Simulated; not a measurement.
# Zn6Ge3La2, PBE: a self-consistent calculation at fixed positions

Program: an electronic-structure code (development build), plane waves with its own PAW datasets. The cell is disordered. It was generated, and needn't be a real material.

## Input

Lengths are in Å, energies in eV and positions fractional. Keys for the starting density, mixing and convergence are left out.

```yaml
crystal:
  lattice:
    - [6.250301, 0.773272, -0.457619]
    - [-0.702884, 6.297121, 0.350452]
    - [0.109461, 0.617613, 5.747409]
  atoms:
    - { symbol: Zn, position: [0.899124, 0.770608, 0.757439] }
    - { symbol: Zn, position: [0.216456, 0.538837, 0.820254] }
    - { symbol: Zn, position: [0.18769, 0.972057, 0.547818] }
    - { symbol: Ge, position: [0.446247, 0.813696, 0.975004] }
    - { symbol: Ge, position: [0.356936, 0.58464, 0.348791] }
    - { symbol: Ge, position: [0.86468, 0.985682, 0.08338] }
    - { symbol: La, position: [0.631742, 0.331431, 0.742182] }
    - { symbol: La, position: [0.90211, 0.502428, 0.2332] }
    - { symbol: Zn, position: [0.204387, 0.13766, 0.91831] }
    - { symbol: Zn, position: [0.556301, 0.831055, 0.561808] }
    - { symbol: Zn, position: [0.510857, 0.112268, 0.216195] }
kpoints:
  mp_grid: { grid: [3, 3, 3], shift: [0.0, 0.5, 0.0] }
magnetization:
  spin_polarized: false
scf:
  occupations: { method: fermi_dirac }
  lower_state_search: "off"
hamiltonian:
  pseudopotentials: { kind: paw }
  xc: pbe
basis:
  ecutwfc: 420
```

## Result

- Free energy: -45299.5017 eV per cell, -4118.1365 eV per atom (its zero depends on the PAW datasets)
- Energy extrapolated to zero smearing: -45299.4014 eV per cell
- Valence electrons: 136
- k-points at the start of the run: 14
- Spin: not polarised

Electrons near each atom are the smooth valence density's integral over a sphere (radii in Å: Zn 1.40, Ge 1.40, La 1.40). The spheres may overlap, only waves up to 11 Å⁻¹ are summed, and the values aren't ionic charges.

| Atom | Electrons |
|---|---|
| Zn 1 | 11.46 |
| Zn 2 | 11.36 |
| Zn 3 | 11.17 |
| Ge 4 | 13.03 |
| Ge 5 | 12.95 |
| Ge 6 | 12.97 |
| La 7 | 8.31 |
| La 8 | 8.22 |
| Zn 9 | 11.42 |
| Zn 10 | 11.55 |
| Zn 11 | 11.37 |

Long-wave Fourier components of the smooth valence density, as its integral over the cell times exp(-iG·r), in electrons:

| h k l | d, Å | Re | Im |
|---|---|---|---|
| 1 0 0 | 6.309 | -13.1 | -13.7 |
| 0 1 0 | 6.265 | 16.3 | 21.5 |
| 0 0 1 | 5.703 | 12.8 | 8.03 |
| 0 1 1 | 4.598 | 0.05 | -8.69 |
| 1 1 0 | 4.478 | -1.49 | 2.39 |
| 1 -1 0 | 4.413 | -0.75 | 9.63 |
| 1 0 -1 | 4.322 | 1.30 | -6.62 |
| 1 0 1 | 4.145 | 13.5 | 12.0 |
| 0 1 -1 | 3.918 | 17.6 | -6.85 |
| 1 -1 -1 | 3.757 | -5.88 | -3.83 |
| 1 1 1 | 3.675 | -2.63 | 3.12 |
| 1 1 -1 | 3.386 | -9.01 | 10.0 |
| 1 -1 1 | 3.273 | 9.19 | 16.5 |
| 2 0 0 | 3.154 | 1.79 | 12.7 |

This state isn't known to be the ground state.
